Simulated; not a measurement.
# Li2PbSiS4, PBE: a self-consistent calculation at fixed positions

Program: an electronic-structure code (development build), plane waves with its own PAW datasets. The cell is strained, with displaced atoms. It was generated, and needn't be a real material.

## Input

Lengths are in Å, energies in eV and positions fractional. Keys for the starting density, mixing and convergence are left out.

```yaml
crystal:
  lattice:
    - [-3.228248, 3.225819, 3.859543]
    - [3.226061, -3.226587, 3.858357]
    - [3.225946, 3.224285, -3.860185]
  atoms:
    - { symbol: Li, position: [0.744339, 0.294845, 0.546173] }
    - { symbol: Li, position: [0.214275, 0.721745, 0.449947] }
    - { symbol: Pb, position: [0.534235, 0.522134, 0.013382] }
    - { symbol: Si, position: [0.004972, 0.982734, 0.987984] }
    - { symbol: S, position: [0.359263, 0.338618, 0.384273] }
    - { symbol: S, position: [0.717813, 0.054972, 0.040131] }
    - { symbol: S, position: [0.955209, 0.958299, 0.59148] }
    - { symbol: S, position: [0.061106, 0.723125, 0.037043] }
kpoints:
  mp_grid: { grid: [4, 4, 4], shift: [0.0, 0.0, 0.0] }
magnetization:
  spin_polarized: false
scf:
  occupations: { method: fermi_dirac }
  lower_state_search: "off"
hamiltonian:
  pseudopotentials: { kind: paw }
  xc: pbe
basis:
  ecutwfc: 420
```

## Result

- Free energy: -16564.5776 eV per cell, -2070.5722 eV per atom (its zero depends on the PAW datasets)
- Energy extrapolated to zero smearing: -16564.5776 eV per cell
- Valence electrons: 48
- k-points at the start of the run: 36
- Spin: not polarised

Electrons near each atom are the smooth valence density's integral over a sphere (radii in Å: Li 1.40, Pb 1.40, Si 1.40, S 1.32). The spheres may overlap, only waves up to 11 Å⁻¹ are summed, and the values aren't ionic charges.

| Atom | Electrons |
|---|---|
| Li 1 | 2.88 |
| Li 2 | 2.82 |
| Pb 3 | 11.78 |
| Si 4 | 5.01 |
| S 5 | 5.46 |
| S 6 | 5.56 |
| S 7 | 5.41 |
| S 8 | 5.84 |

Long-wave Fourier components of the smooth valence density, as its integral over the cell times exp(-iG·r), in electrons:

| h k l | d, Å | Re | Im |
|---|---|---|---|
| 1 0 -1 | 4.952 | -3.19 | 1.94 |
| 0 1 -1 | 4.950 | -4.44 | 2.36 |
| 1 0 0 | 4.949 | -2.82 | 2.74 |
| 0 1 0 | 4.949 | -3.69 | 2.01 |
| 1 -1 0 | 4.563 | 12.1 | -2.35 |
| 0 0 1 | 4.560 | 9.51 | -3.33 |
| 1 1 -1 | 3.859 | 2.84 | -1.99 |
| 1 -1 -1 | 3.226 | 5.01 | 0.25 |
| 1 -1 1 | 3.225 | 4.72 | -0.04 |
| 2 0 -1 | 2.947 | 9.21 | -9.14 |
| 1 1 -2 | 2.946 | 12.2 | 7.52 |
| 0 2 -1 | 2.946 | 10.0 | -8.95 |
| 1 1 0 | 2.945 | 13.6 | 6.81 |
| 2 -1 -1 | 2.704 | -8.82 | -4.35 |

This state isn't known to be the ground state.
